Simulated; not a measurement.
# Ba2Ti2O6, r2SCAN +U: a self-consistent calculation at fixed positions

Program: an electronic-structure code (development build), plane waves with its own PAW datasets. The cell matches entry 9014273 of the Crystallography Open Database, at 1.028 times its volume per atom.

## Input

Lengths are in Å, energies in eV and positions fractional. Keys for the starting density, mixing and convergence are left out.

```yaml
crystal:
  lattice:
    - [4.02266157, 0.0, 0.0]
    - [0.0, 8.04532314, 0.0]
    - [0.0, 0.0, 4.06302947]
  atoms:
    - { symbol: Ba, position: [0.0, 0.0, 0.0] }
    - { symbol: Ba, position: [0.0, 0.5, 0.0] }
    - { symbol: Ti, position: [0.5, 0.25, 0.265] }
    - { symbol: Ti, position: [0.5, 0.75, 0.265] }
    - { symbol: O, position: [0.5, 0.25, 0.977] }
    - { symbol: O, position: [0.5, 0.75, 0.977] }
    - { symbol: O, position: [0.5, 0.0, 0.236] }
    - { symbol: O, position: [0.5, 0.5, 0.236] }
    - { symbol: O, position: [0.0, 0.25, 0.236] }
    - { symbol: O, position: [0.0, 0.75, 0.236] }
kpoints:
  mp_grid: { grid: [5, 3, 5], shift: [0.5, 0.0, 0.5] }
magnetization:
  spin_polarized: true
scf:
  occupations: { method: fermi_dirac }
hamiltonian:
  pseudopotentials: { kind: paw }
  xc: r2scan
  hubbard:
    projectors: all-electron-ortho-atomic
    sites:
      - { species: Ti, l: d, u_eff: 5.99 }
      - { species: O, l: p, u_eff: 6.04 }
basis:
  ecutwfc: 500
```

## Result

- Free energy: -20310.0279 eV per cell, -2031.0028 eV per atom (its zero depends on the PAW datasets)
- Energy extrapolated to zero smearing: -20310.0279 eV per cell
- Valence electrons: 80
- k-points at the start of the run: 18
- Spin: collinear, with every site's spin moment under 0.01 μB

Electrons near each atom are the smooth valence density's integral over a sphere (radii in Å: Ba 1.40, Ti 1.40, O 0.95). The spheres may overlap, only waves up to 11 Å⁻¹ are summed, and the values aren't ionic charges.

| Atom | Electrons |
|---|---|
| Ba 1 | 7.89 |
| Ba 2 | 7.89 |
| Ti 3 | 15.11 |
| Ti 4 | 15.11 |
| O 5 | 7.34 |
| O 6 | 7.34 |
| O 7 | 6.01 |
| O 8 | 6.01 |
| O 9 | 6.01 |
| O 10 | 6.01 |

Long-wave Fourier components of the smooth valence density, as its integral over the cell times exp(-iG·r), in electrons:

| h k l | d, Å | Re | Im |
|---|---|---|---|
| 0 0 1 | 4.063 | 21.3 | -37.2 |
| 0 2 0 | 4.023 | -16.8 | 0.00 |
| 1 0 0 | 4.023 | -16.8 | 0.00 |
| 0 2 1 | 2.859 | -0.87 | 12.8 |
| 0 2 -1 | 2.859 | -0.87 | -12.8 |
| 1 0 1 | 2.859 | -0.87 | 12.8 |
| 1 0 -1 | 2.859 | -0.87 | -12.8 |
| 1 2 0 | 2.845 | 10.9 | 0.00 |
| 1 -2 0 | 2.845 | 10.9 | 0.00 |
| 1 2 1 | 2.330 | 8.62 | 4.67 |
| 1 2 -1 | 2.330 | 8.62 | -4.67 |
| 1 -2 1 | 2.330 | 8.62 | 4.67 |
| 1 -2 -1 | 2.330 | 8.62 | -4.67 |
| 0 0 2 | 2.031 | -13.8 | 1.99 |

This state isn't known to be the ground state.
